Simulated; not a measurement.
# Lu7Te2Pd2, a composed functional: a self-consistent calculation at fixed positions

Program: an electronic-structure code (development build), plane waves with its own PAW datasets. The cell matches entry 4344166 of the Crystallography Open Database, at 0.982 times its volume per atom.

## Input

Lengths are in Å, energies in eV and positions fractional. Keys for the starting density, mixing and convergence are left out.

```yaml
crystal:
  lattice:
    - [-1.930475, 7.549734, 4.695994]
    - [3.860951, 0.0, 0.0]
    - [1.930475, 7.549734, -4.695994]
  atoms:
    - { symbol: Lu, position: [0.0008, 0.0008, 0.9992] }
    - { symbol: Te, position: [0.2673, 0.7673, 0.7327] }
    - { symbol: Lu, position: [0.9094, 0.2657, 0.378] }
    - { symbol: Lu, position: [0.622, 0.2657, 0.0906] }
    - { symbol: Pd, position: [0.696, 0.9325, 0.831] }
    - { symbol: Pd, position: [0.169, 0.9325, 0.304] }
    - { symbol: Lu, position: [0.3102, 0.6267, 0.0568] }
    - { symbol: Lu, position: [0.9432, 0.6267, 0.6898] }
    - { symbol: Lu, position: [0.2868, 0.4172, 0.4524] }
    - { symbol: Lu, position: [0.5476, 0.4172, 0.7132] }
    - { symbol: Te, position: [0.6611, 0.6611, 0.3389] }
kpoints:
  mp_grid: { grid: [3, 5, 3], shift: [0.5, 0.0, 0.5] }
magnetization:
  spin_polarized: false
scf:
  occupations: { method: fermi_dirac, width: 0.1382 }
  lower_state_search: "off"
hamiltonian:
  pseudopotentials: { kind: paw }
  xc: { exchange: r2scan, correlation: pbe }
basis:
  ecutwfc: 500
```

## Result

- Free energy: -131159.3988 eV per cell, -11923.5817 eV per atom (its zero depends on the PAW datasets)
- Energy extrapolated to zero smearing: -131159.1700 eV per cell
- Valence electrons: 243
- k-points at the start of the run: 16
- Spin: not polarised

Electrons near each atom are the smooth valence density's integral over a sphere (radii in Å: Lu 1.40, Te 1.40, Pd 1.40). The spheres may overlap, only waves up to 11 Å⁻¹ are summed, and the values aren't ionic charges.

| Atom | Electrons |
|---|---|
| Lu 1 | 22.72 |
| Te 2 | 14.34 |
| Lu 3 | 22.81 |
| Lu 4 | 22.81 |
| Pd 5 | 17.48 |
| Pd 6 | 17.48 |
| Lu 7 | 22.87 |
| Lu 8 | 22.87 |
| Lu 9 | 22.88 |
| Lu 10 | 22.88 |
| Te 11 | 14.34 |

Long-wave Fourier components of the smooth valence density, as its integral over the cell times exp(-iG·r), in electrons:

| h k l | d, Å | Re | Im |
|---|---|---|---|
| 1 0 0 | 7.975 | 5.13 | -1.67 |
| 0 0 1 | 7.975 | 5.13 | 1.67 |
| 1 0 1 | 7.550 | -26.0 | 0.00 |
| 1 0 -1 | 4.696 | 2.28 | 16.2 |
| 2 0 1 | 4.436 | 2.60 | 1.77 |
| 1 0 2 | 4.436 | 2.60 | -1.77 |
| 2 0 0 | 3.987 | -6.61 | -6.42 |
| 0 0 2 | 3.987 | -6.61 | 6.42 |
| 2 0 2 | 3.775 | -9.09 | 0.00 |
| 0 1 1 | 3.741 | 8.28 | 0.00 |
| 1 -1 0 | 3.741 | 8.28 | 0.00 |
| 0 1 0 | 3.571 | -24.3 | 1.33 |
| 1 -1 -1 | 3.571 | -24.3 | 1.33 |
| 0 1 2 | 3.228 | 11.0 | -0.66 |

This state isn't known to be the ground state.
